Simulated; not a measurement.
# Ga3Mg3Ce3, r2SCAN: a self-consistent calculation at fixed positions

Program: an electronic-structure code (development build), plane waves with its own PAW datasets. The cell is disordered. It was generated, and needn't be a real material.

## Input

Lengths are in Å, energies in eV and positions fractional. Keys for the starting density, mixing and convergence are left out.

```yaml
crystal:
  lattice:
    - [5.861447, -0.595143, 0.852781]
    - [-0.127371, 6.514109, 0.055997]
    - [0.297347, 1.049917, 6.257706]
  atoms:
    - { symbol: Ga, position: [0.335624, 0.756092, 0.062817] }
    - { symbol: Ga, position: [0.124165, 0.352234, 0.772726] }
    - { symbol: Ga, position: [0.52989, 0.659236, 0.711308] }
    - { symbol: Mg, position: [0.006186, 0.56942, 0.423411] }
    - { symbol: Mg, position: [0.035622, 0.110329, 0.283187] }
    - { symbol: Mg, position: [0.674579, 0.797813, 0.283991] }
    - { symbol: Ce, position: [0.996959, 0.867424, 0.767447] }
    - { symbol: Ce, position: [0.685755, 0.3865, 0.08329] }
    - { symbol: Ce, position: [0.556973, 0.159942, 0.643507] }
kpoints:
  mp_grid: { grid: [3, 3, 3], shift: [0.5, 0.5, 0.5] }
magnetization:
  spin_polarized: false
scf:
  occupations: { method: fermi_dirac }
  lower_state_search: standard
hamiltonian:
  pseudopotentials: { kind: paw }
  xc: r2scan
basis:
  ecutwfc: 500
```

## Result

- Free energy: -36918.6884 eV per cell, -4102.0765 eV per atom (its zero depends on the PAW datasets)
- Energy extrapolated to zero smearing: -36918.3523 eV per cell
- Valence electrons: 105
- k-points at the start of the run: 14
- Spin: not polarised

Electrons near each atom are the smooth valence density's integral over a sphere (radii in Å: Ga 1.40, Mg 1.40, Ce 1.40). The spheres may overlap, only waves up to 11 Å⁻¹ are summed, and the values aren't ionic charges.

| Atom | Electrons |
|---|---|
| Ga 1 | 12.00 |
| Ga 2 | 11.99 |
| Ga 3 | 12.09 |
| Mg 4 | 8.94 |
| Mg 5 | 8.87 |
| Mg 6 | 9.02 |
| Ce 7 | 9.36 |
| Ce 8 | 9.35 |
| Ce 9 | 9.31 |

Long-wave Fourier components of the smooth valence density, as its integral over the cell times exp(-iG·r), in electrons:

| h k l | d, Å | Re | Im |
|---|---|---|---|
| 0 1 0 | 6.343 | -7.35 | 11.9 |
| 0 0 1 | 6.136 | 1.29 | 8.71 |
| 1 0 0 | 5.798 | 1.40 | 1.19 |
| 0 1 1 | 4.922 | 3.61 | -2.82 |
| 1 0 1 | 4.697 | 1.68 | -12.0 |
| 1 -1 0 | 4.645 | 1.95 | 13.0 |
| 0 1 -1 | 4.031 | -5.87 | 10.1 |
| 1 1 0 | 3.988 | 1.19 | -12.5 |
| 1 0 -1 | 3.855 | -14.9 | -1.56 |
| 1 1 1 | 3.826 | 10.5 | -13.8 |
| 1 -1 1 | 3.725 | -7.46 | 5.68 |
| 1 -1 -1 | 3.682 | -0.71 | -2.45 |
| 0 2 0 | 3.171 | -17.7 | -2.10 |
| 0 2 1 | 3.076 | -14.1 | 13.7 |

This state isn't known to be the ground state.
